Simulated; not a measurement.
# K2Fe4S6, revPBE: a self-consistent calculation at fixed positions

Program: an electronic-structure code (development build), plane waves with its own PAW datasets. The cell is strained, with displaced atoms. It was generated, and needn't be a real material.

## Input

Lengths are in Å, energies in eV and positions fractional. Keys for the starting density, mixing and convergence are left out.

```yaml
crystal:
  lattice:
    - [4.596041, 5.621296, 0.098091]
    - [4.549404, -5.582996, 0.04656]
    - [-0.086816, -0.025399, -5.545369]
  atoms:
    - { symbol: K, position: [0.674613, 0.334831, 0.730716] }
    - { symbol: K, position: [0.33228, 0.679411, 0.24509] }
    - { symbol: Fe, position: [0.845639, 0.861469, 0.994855] }
    - { symbol: Fe, position: [0.139935, 0.139516, 0.496997] }
    - { symbol: Fe, position: [0.158289, 0.169545, 0.000454] }
    - { symbol: Fe, position: [0.855171, 0.856344, 0.514658] }
    - { symbol: S, position: [0.121383, 0.885543, 0.744318] }
    - { symbol: S, position: [0.895646, 0.134645, 0.263186] }
    - { symbol: S, position: [0.60575, 0.830306, 0.743449] }
    - { symbol: S, position: [0.38474, 0.158081, 0.229929] }
    - { symbol: S, position: [0.818093, 0.586554, 0.240837] }
    - { symbol: S, position: [0.171735, 0.398836, 0.759094] }
kpoints:
  mp_grid: { grid: [3, 3, 3], shift: [0.0, 0.5, 0.0] }
magnetization:
  spin_polarized: true
scf:
  occupations: { method: fermi_dirac, width: 0.037 }
hamiltonian:
  pseudopotentials: { kind: paw }
  xc: revpbe
basis:
  ecutwfc: 420
```

## Result

- Free energy: -26452.9527 eV per cell, -2204.4127 eV per atom (its zero depends on the PAW datasets)
- Energy extrapolated to zero smearing: -26452.9527 eV per cell
- Valence electrons: 118
- k-points at the start of the run: 14
- Spin: collinear
- Total spin moment of the cell: about 0.0 μB

Electrons near each atom are the smooth valence density's integral over a sphere (radii in Å: K 1.40, Fe 1.40, S 1.32). The spheres may overlap, only waves up to 11 Å⁻¹ are summed, and the values aren't ionic charges. The spin moments are the program's own, from other spheres that don't overlap.

| Atom | Electrons | Spin moment, μB |
|---|---|---|
| K 1 | 7.79 | 0.00 |
| K 2 | 7.79 | 0.00 |
| Fe 3 | 15.58 | 2.82 |
| Fe 4 | 15.86 | -2.67 |
| Fe 5 | 16.00 | 2.51 |
| Fe 6 | 15.70 | -2.81 |
| S 7 | 5.44 | -0.01 |
| S 8 | 5.47 | -0.01 |
| S 9 | 5.42 | 0.01 |
| S 10 | 5.46 | 0.03 |
| S 11 | 5.24 | 0.00 |
| S 12 | 5.40 | 0.02 |

Long-wave Fourier components of the smooth valence density, as its integral over the cell times exp(-iG·r), in electrons:

| h k l | d, Å | Re | Im |
|---|---|---|---|
| 1 0 0 | 7.112 | 32.2 | -0.25 |
| 0 1 0 | 7.055 | 32.1 | -1.74 |
| 1 -1 0 | 5.602 | 52.3 | 2.24 |
| 0 0 1 | 5.543 | -0.19 | 1.43 |
| 1 1 0 | 4.571 | -9.57 | -2.09 |
| 1 0 -1 | 4.437 | 3.48 | -2.75 |
| 0 1 -1 | 4.399 | -3.67 | -2.00 |
| 0 1 1 | 4.320 | -0.20 | -0.51 |
| 1 0 1 | 4.309 | -7.53 | -0.97 |
| 1 -1 -1 | 3.958 | -2.28 | 0.28 |
| 1 -1 1 | 3.923 | 2.90 | 3.93 |
| 1 1 -1 | 3.582 | -1.97 | 1.84 |
| 2 0 0 | 3.556 | -22.9 | 0.00 |
| 0 2 0 | 3.527 | -20.5 | 2.09 |

This state isn't known to be the ground state.
